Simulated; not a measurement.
# K2NaAlF6, PBEsol: a self-consistent calculation at fixed positions

Program: an electronic-structure code (development build), plane waves with its own PAW datasets. The cell is strained, with displaced atoms. It was generated, and needn't be a real material.

## Input

Lengths are in Å, energies in eV and positions fractional. Keys for the starting density, mixing and convergence are left out.

```yaml
crystal:
  lattice:
    - [0.002666, 4.089574, 4.083581]
    - [4.084779, 0.010141, 4.076106]
    - [4.089813, 4.087133, 0.005107]
  atoms:
    - { symbol: K, position: [0.195945, 0.259471, 0.261961] }
    - { symbol: K, position: [0.767401, 0.738453, 0.714067] }
    - { symbol: Na, position: [0.500596, 0.44853, 0.504057] }
    - { symbol: Al, position: [0.998517, 0.000214, 0.00655] }
    - { symbol: F, position: [0.779044, 0.207399, 0.233055] }
    - { symbol: F, position: [0.214519, 0.775082, 0.19405] }
    - { symbol: F, position: [0.204623, 0.768742, 0.8211] }
    - { symbol: F, position: [0.790635, 0.232549, 0.795855] }
    - { symbol: F, position: [0.18151, 0.20018, 0.836465] }
    - { symbol: F, position: [0.769367, 0.78093, 0.217517] }
kpoints:
  mp_grid: { grid: [4, 4, 4], shift: [0.5, 0.5, 0.5] }
magnetization:
  spin_polarized: false
scf:
  occupations: { method: fermi_dirac }
  lower_state_search: "off"
hamiltonian:
  pseudopotentials: { kind: paw }
  xc: pbesol
basis:
  ecutwfc: 420
```

## Result

- Free energy: -9848.5173 eV per cell, -984.8517 eV per atom (its zero depends on the PAW datasets)
- Energy extrapolated to zero smearing: -9848.5173 eV per cell
- Valence electrons: 72
- k-points at the start of the run: 32
- Spin: not polarised

Electrons near each atom are the smooth valence density's integral over a sphere (radii in Å: K 1.40, Na 1.40, Al 1.40, F 0.96). The spheres may overlap, only waves up to 11 Å⁻¹ are summed, and the values aren't ionic charges.

| Atom | Electrons |
|---|---|
| K 1 | 7.84 |
| K 2 | 7.83 |
| Na 3 | 8.38 |
| Al 4 | 7.21 |
| F 5 | 6.79 |
| F 6 | 6.82 |
| F 7 | 6.79 |
| F 8 | 6.79 |
| F 9 | 6.86 |
| F 10 | 6.75 |

Long-wave Fourier components of the smooth valence density, as the integral over the cell of the density times exp(-iG·r), in electrons:

| h k l | d, Å | Re | Im |
|---|---|---|---|
| 1 1 1 | 4.721 | 4.28 | -2.33 |
| 1 0 0 | 4.716 | 6.24 | 1.05 |
| 0 0 1 | 4.713 | 3.88 | -1.31 |
| 0 1 0 | 4.705 | 0.62 | -2.05 |
| 0 1 1 | 4.086 | 9.33 | 0.90 |
| 1 0 1 | 4.083 | 10.3 | -4.49 |
| 1 1 0 | 4.077 | 9.96 | -0.43 |
| 1 1 2 | 2.891 | 9.27 | 4.82 |
| 2 1 1 | 2.890 | 8.34 | 3.10 |
| 1 0 -1 | 2.887 | 9.36 | -4.88 |
| 1 -1 0 | 2.885 | 6.68 | 0.07 |
| 1 2 1 | 2.885 | 5.85 | 4.07 |
| 0 1 -1 | 2.881 | 8.38 | 2.74 |
| 2 1 2 | 2.465 | -10.1 | -1.88 |

This state isn't known to be the ground state.
